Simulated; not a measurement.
# Ge2Au2La2, BLYP: a self-consistent calculation at fixed positions

Program: an electronic-structure code (development build), plane waves with its own PAW datasets. The cell is a known structure type with other elements put in, at an estimated volume, with no exact symmetry. It was generated, and needn't be a real material.

## Input

Lengths are in Å, energies in eV and positions fractional. Keys for the starting density, mixing and convergence are left out.

```yaml
crystal:
  lattice:
    - [2.24240675, 3.88875485, -0.0553772]
    - [-2.19291122, 3.86017816, -0.00282585]
    - [-0.09103389, -0.05820999, 7.64315236]
  atoms:
    - { symbol: Ge, position: [0.289381, 0.320851, 0.46291] }
    - { symbol: Ge, position: [0.721499, 0.598529, 0.981598] }
    - { symbol: Au, position: [0.343314, 0.325098, 0.01837] }
    - { symbol: Au, position: [0.734013, 0.629539, 0.509303] }
    - { symbol: La, position: [0.977923, 0.021266, 0.261559] }
    - { symbol: La, position: [0.044868, 0.003182, 0.744208] }
kpoints:
  mp_grid: { grid: [5, 5, 3], shift: [0.5, 0.0, 0.5] }
magnetization:
  spin_polarized: false
scf:
  occupations: { method: fermi_dirac }
  lower_state_search: "off"
hamiltonian:
  pseudopotentials: { kind: paw }
  xc: blyp
basis:
  ecutwfc: 420
```

## Result

- Free energy: -47503.1541 eV per cell, -7917.1923 eV per atom (its zero depends on the PAW datasets)
- Energy extrapolated to zero smearing: -47503.1323 eV per cell
- Valence electrons: 88
- k-points at the start of the run: 38
- Spin: not polarised

Electrons near each atom are the smooth valence density's integral over a sphere (radii in Å: Ge 1.40, Au 1.40, La 1.40). The spheres may overlap, only waves up to 11 Å⁻¹ are summed, and the values aren't ionic charges.

| Atom | Electrons |
|---|---|
| Ge 1 | 13.53 |
| Ge 2 | 13.25 |
| Au 3 | 18.07 |
| Au 4 | 18.21 |
| La 5 | 8.35 |
| La 6 | 8.29 |

Long-wave Fourier components of the smooth valence density, as the integral over the cell of the density times exp(-iG·r), in electrons:

| h k l | d, Å | Re | Im |
|---|---|---|---|
| 0 0 1 | 7.641 | -0.80 | -2.51 |
| 1 1 0 | 3.874 | -18.1 | -3.04 |
| 1 0 0 | 3.869 | -2.69 | 1.64 |
| 0 1 0 | 3.828 | -18.4 | -6.77 |
| 0 0 2 | 3.821 | 36.6 | 3.10 |
| 1 0 -1 | 3.492 | -2.29 | -4.71 |
| 1 1 -1 | 3.476 | -1.09 | 3.97 |
| 0 1 1 | 3.440 | -6.97 | -5.49 |
| 1 1 1 | 3.435 | 11.1 | 6.64 |
| 1 0 1 | 3.414 | -9.29 | -2.60 |
| 0 1 -1 | 3.405 | 3.81 | -5.87 |
| 1 0 -2 | 2.758 | -18.2 | 2.91 |
| 1 1 -2 | 2.741 | -29.2 | 1.02 |
| 0 1 2 | 2.722 | -28.0 | -4.60 |

This state isn't known to be the ground state.
